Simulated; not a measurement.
# Ir6TaZr, PBE: a self-consistent calculation at fixed positions

Program: an electronic-structure code (development build), plane waves with its own PAW datasets. The cell is a crystal's, with a point defect. It was generated, and needn't be a real material.

## Input

Lengths are in Å, energies in eV and positions fractional. Keys for the starting density, mixing and convergence are left out.

```yaml
crystal:
  lattice:
    - [2.606989, 4.776487, 0.13184]
    - [-2.788995, 4.881568, 0.102699]
    - [0.023288, 0.108216, 4.393802]
  atoms:
    - { symbol: Ir, position: [0.854354, 0.801006, 0.2429] }
    - { symbol: Ir, position: [0.159977, 0.679934, 0.736257] }
    - { symbol: Ir, position: [0.342809, 0.818128, 0.267275] }
    - { symbol: Ir, position: [0.200444, 0.151144, 0.756221] }
    - { symbol: Ir, position: [0.829596, 0.343104, 0.275239] }
    - { symbol: Ir, position: [0.657822, 0.161973, 0.710155] }
    - { symbol: Ta, position: [0.320713, 0.340837, 0.218964] }
    - { symbol: Zr, position: [0.677141, 0.648124, 0.741404] }
kpoints:
  mp_grid: { grid: [4, 4, 4], shift: [0.0, 0.0, 0.0] }
magnetization:
  spin_polarized: false
scf:
  occupations: { method: fermi_dirac }
  lower_state_search: "off"
hamiltonian:
  pseudopotentials: { kind: paw }
  xc: pbe
basis:
  ecutwfc: 420
```

## Result

- Free energy: -85730.6461 eV per cell, -10716.3308 eV per atom (its zero depends on the PAW datasets)
- Energy extrapolated to zero smearing: -85730.5553 eV per cell
- Valence electrons: 127
- k-points at the start of the run: 36
- Spin: not polarised

Electrons near each atom are the smooth valence density's integral over a sphere (radii in Å: Ir 1.40, Ta 1.40, Zr 1.40). The spheres may overlap, only waves up to 11 Å⁻¹ are summed, and the values aren't ionic charges.

| Atom | Electrons |
|---|---|
| Ir 1 | 16.43 |
| Ir 2 | 16.44 |
| Ir 3 | 16.41 |
| Ir 4 | 16.38 |
| Ir 5 | 16.43 |
| Ir 6 | 16.40 |
| Ta 7 | 11.68 |
| Zr 8 | 10.79 |

Long-wave Fourier components of the smooth valence density, as its integral over the cell times exp(-iG·r), in electrons:

| h k l | d, Å | Re | Im |
|---|---|---|---|
| 1 1 0 | 4.822 | 1.70 | 0.92 |
| 0 1 0 | 4.786 | 1.08 | 2.58 |
| 1 0 0 | 4.631 | 3.20 | -2.44 |
| 0 0 1 | 4.390 | -5.42 | -0.84 |
| 1 1 1 | 3.329 | -11.8 | 0.79 |
| 0 1 1 | 3.257 | 7.06 | 5.54 |
| 1 0 1 | 3.241 | 7.91 | -5.89 |
| 0 1 -1 | 3.213 | -8.36 | -4.66 |
| 1 1 -1 | 3.169 | 3.41 | 0.97 |
| 1 0 -1 | 3.133 | -6.24 | -1.21 |
| 1 2 0 | 2.809 | -6.71 | 2.83 |
| 2 1 0 | 2.715 | -6.27 | 2.86 |
| 1 -1 0 | 2.696 | -7.61 | -6.59 |
| 2 2 0 | 2.411 | -25.6 | -0.95 |

This state isn't known to be the ground state.
